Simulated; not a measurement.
# K4NBr2, BLYP: a self-consistent calculation at fixed positions

Program: an electronic-structure code (development build), plane waves with its own PAW datasets. The cell is a known structure type with other elements put in, then strained and with its atoms displaced. It was generated, and needn't be a real material.

## Input

Lengths are in Å, energies in eV and positions fractional. Keys for the starting density, mixing and convergence are left out.

```yaml
crystal:
  lattice:
    - [0.06542, 5.076438, 0.029677]
    - [5.253735, 0.06542, -0.103267]
    - [2.825437, 2.523264, -7.991809]
  atoms:
    - { symbol: K, position: [0.460582, 0.979095, 0.006404] }
    - { symbol: K, position: [0.006817, 0.486507, 0.997085] }
    - { symbol: K, position: [0.160517, 0.230374, 0.690866] }
    - { symbol: K, position: [0.872011, 0.839011, 0.304264] }
    - { symbol: "N", position: [0.031324, 0.986207, 0.992823] }
    - { symbol: Br, position: [0.361715, 0.377458, 0.269718] }
    - { symbol: Br, position: [0.618452, 0.633765, 0.697657] }
kpoints:
  mp_grid: { grid: [4, 4, 3], shift: [0.0, 0.5, 0.0] }
magnetization:
  spin_polarized: false
scf:
  occupations: { method: fermi_dirac }
  lower_state_search: "off"
hamiltonian:
  pseudopotentials: { kind: paw }
  xc: blyp
basis:
  ecutwfc: 420
```

## Result

- Free energy: -12153.6745 eV per cell, -1736.2392 eV per atom (its zero depends on the PAW datasets)
- Energy extrapolated to zero smearing: -12153.6036 eV per cell
- Valence electrons: 55
- k-points at the start of the run: 24
- Spin: not polarised

Electrons near each atom are the smooth valence density's integral over a sphere (radii in Å: K 1.40, N 1.02, Br 1.40). The spheres may overlap, only waves up to 11 Å⁻¹ are summed, and the values aren't ionic charges.

| Atom | Electrons |
|---|---|
| K 1 | 8.02 |
| K 2 | 7.92 |
| K 3 | 7.91 |
| K 4 | 7.90 |
| N 5 | 4.63 |
| Br 6 | 6.10 |
| Br 7 | 6.10 |

Long-wave Fourier components of the smooth valence density, as its integral over the cell times exp(-iG·r), in electrons:

| h k l | d, Å | Re | Im |
|---|---|---|---|
| 0 0 1 | 7.950 | 12.7 | -0.30 |
| 0 1 1 | 5.046 | 9.50 | -2.00 |
| 0 1 0 | 4.925 | 2.00 | -0.01 |
| 1 0 0 | 4.852 | 6.18 | -4.19 |
| 1 0 1 | 4.817 | 6.45 | -3.82 |
| 0 0 2 | 3.975 | -0.19 | -1.80 |
| 0 1 2 | 3.808 | 1.62 | 3.62 |
| 1 1 1 | 3.696 | 11.6 | -5.04 |
| 1 0 -1 | 3.689 | -0.05 | -1.96 |
| 0 1 -1 | 3.656 | -0.64 | 2.60 |
| 1 0 2 | 3.643 | -0.17 | 1.37 |
| 1 -1 0 | 3.603 | 11.2 | 0.99 |
| 1 1 2 | 3.377 | -11.4 | -2.31 |
| 1 -1 -1 | 3.328 | -9.25 | -1.31 |

This state isn't known to be the ground state.
